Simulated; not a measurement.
# Be2Li2P2, a composed functional: a self-consistent calculation at fixed positions

Program: an electronic-structure code (development build), plane waves with its own PAW datasets. The cell is strained, with displaced atoms. It was generated, and needn't be a real material.

## Input

Lengths are in Å, energies in eV and positions fractional. Keys for the starting density, mixing and convergence are left out.

```yaml
crystal:
  lattice:
    - [3.533059, -0.069769, 0.010018]
    - [-0.069769, 3.487732, 0.025325]
    - [0.016707, 0.042234, 6.027515]
  atoms:
    - { symbol: Be, position: [0.962061, 0.005728, 0.008842] }
    - { symbol: Be, position: [0.461444, 0.505616, 0.003244] }
    - { symbol: Li, position: [0.442556, 0.974693, 0.659789] }
    - { symbol: Li, position: [0.935049, 0.592407, 0.378658] }
    - { symbol: P, position: [0.596868, 0.01277, 0.280087] }
    - { symbol: P, position: [0.998066, 0.498353, 0.806438] }
kpoints:
  mp_grid: { grid: [5, 5, 3], shift: [0.0, 0.0, 0.5] }
magnetization:
  spin_polarized: false
scf:
  occupations: { method: fermi_dirac, width: 0.1036 }
  lower_state_search: "off"
hamiltonian:
  pseudopotentials: { kind: paw }
  xc:
    exchange: { pbe: { weight: 1.0, kappa: 1.095, mu: 0.2321 } }
    correlation: pbe
basis:
  ecutwfc: 420
```

## Result

- Free energy: -2119.4616 eV per cell, -353.2436 eV per atom (its zero depends on the PAW datasets)
- Energy extrapolated to zero smearing: -2119.4485 eV per cell
- Valence electrons: 20
- k-points at the start of the run: 38
- Spin: not polarised

Electrons near each atom are the smooth valence density's integral over a sphere (radii in Å: Be 1.31, Li 1.40, P 1.39). The spheres may overlap, only waves up to 11 Å⁻¹ are summed, and the values aren't ionic charges.

| Atom | Electrons |
|---|---|
| Be 1 | 2.37 |
| Be 2 | 2.19 |
| Li 3 | 2.98 |
| Li 4 | 3.30 |
| P 5 | 4.74 |
| P 6 | 4.94 |

Long-wave Fourier components of the smooth valence density, as the integral over the cell of the density times exp(-iG·r), in electrons:

| h k l | d, Å | Re | Im |
|---|---|---|---|
| 0 0 1 | 6.027 | 0.35 | 0.00 |
| 1 0 0 | 3.531 | 0.45 | 1.59 |
| 0 1 0 | 3.485 | 0.31 | 1.25 |
| 1 0 1 | 3.055 | 2.94 | 0.30 |
| 1 0 -1 | 3.039 | -1.53 | -1.03 |
| 0 1 1 | 3.036 | -0.54 | -1.97 |
| 0 0 2 | 3.014 | -2.75 | 2.06 |
| 0 1 -1 | 2.998 | -1.19 | 0.08 |
| 1 -1 0 | 2.531 | -4.09 | -0.93 |
| 1 1 0 | 2.433 | -4.30 | 0.22 |
| 1 -1 -1 | 2.339 | 2.01 | 2.11 |
| 1 -1 1 | 2.329 | 1.51 | 0.30 |
| 1 0 2 | 2.299 | -0.57 | 2.95 |
| 0 1 2 | 2.296 | -1.51 | -3.11 |

This state isn't known to be the ground state.
